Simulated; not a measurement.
# Cs2F2Zn2Sb2, r2SCAN: a self-consistent calculation at fixed positions

Program: an electronic-structure code (development build), plane waves with its own PAW datasets. The cell is a known structure type with other elements put in, at an estimated volume. It was generated, and needn't be a real material.

## Input

Lengths are in Å, energies in eV and positions fractional. Keys for the starting density, mixing and convergence are left out.

```yaml
crystal:
  lattice:
    - [4.611646, 0.0, 0.0]
    - [0.0, 4.611646, 0.0]
    - [0.0, 0.0, 10.160728]
  atoms:
    - { symbol: Cs, position: [0.75, 0.75, 0.35079] }
    - { symbol: Cs, position: [0.25, 0.25, 0.64921] }
    - { symbol: F, position: [0.25, 0.75, 0.5] }
    - { symbol: F, position: [0.75, 0.25, 0.5] }
    - { symbol: Zn, position: [0.25, 0.75, 0.0] }
    - { symbol: Zn, position: [0.75, 0.25, 0.0] }
    - { symbol: Sb, position: [0.25, 0.25, 0.16604] }
    - { symbol: Sb, position: [0.75, 0.75, 0.83396] }
kpoints:
  mp_grid: { grid: [4, 4, 2], shift: [0.5, 0.5, 0.0] }
magnetization:
  spin_polarized: false
scf:
  occupations: { method: fermi_dirac, width: 0.0242 }
  lower_state_search: "off"
hamiltonian:
  pseudopotentials: { kind: paw }
  xc: r2scan
basis:
  ecutwfc: 500
```

## Result

- Free energy: -32643.7835 eV per cell, -4080.4729 eV per atom (its zero depends on the PAW datasets)
- Energy extrapolated to zero smearing: -32643.7743 eV per cell
- Valence electrons: 86
- k-points at the start of the run: 6
- Spin: not polarised

Electrons near each atom are the smooth valence density's integral over a sphere (radii in Å: Cs 1.40, F 0.96, Zn 1.40, Sb 1.40). The spheres may overlap, only waves up to 11 Å⁻¹ are summed, and the values aren't ionic charges.

| Atom | Electrons |
|---|---|
| Cs 1 | 6.72 |
| Cs 2 | 6.72 |
| F 3 | 6.70 |
| F 4 | 6.70 |
| Zn 5 | 11.02 |
| Zn 6 | 11.02 |
| Sb 7 | 12.98 |
| Sb 8 | 12.98 |

Long-wave Fourier components of the smooth valence density, as its integral over the cell times exp(-iG·r), in electrons:

| h k l | d, Å | Re | Im |
|---|---|---|---|
| 0 0 1 | 10.161 | 13.8 | 0.00 |
| 0 0 2 | 5.080 | 18.6 | 0.00 |
| 0 1 1 | 4.199 | -11.0 | 0.00 |
| 0 1 -1 | 4.199 | 11.0 | 0.00 |
| 1 0 1 | 4.199 | -11.0 | 0.00 |
| 1 0 -1 | 4.199 | 11.0 | 0.00 |
| 0 1 2 | 3.415 | -24.2 | 0.00 |
| 0 1 -2 | 3.415 | 24.2 | 0.00 |
| 1 0 2 | 3.415 | -24.2 | 0.00 |
| 1 0 -2 | 3.415 | 24.2 | 0.00 |
| 0 0 3 | 3.387 | -6.36 | 0.00 |
| 1 1 0 | 3.261 | 3.34 | 0.00 |
| 1 -1 0 | 3.261 | -3.34 | 0.00 |
| 1 1 1 | 3.105 | 0.29 | 0.00 |

This state isn't known to be the ground state.
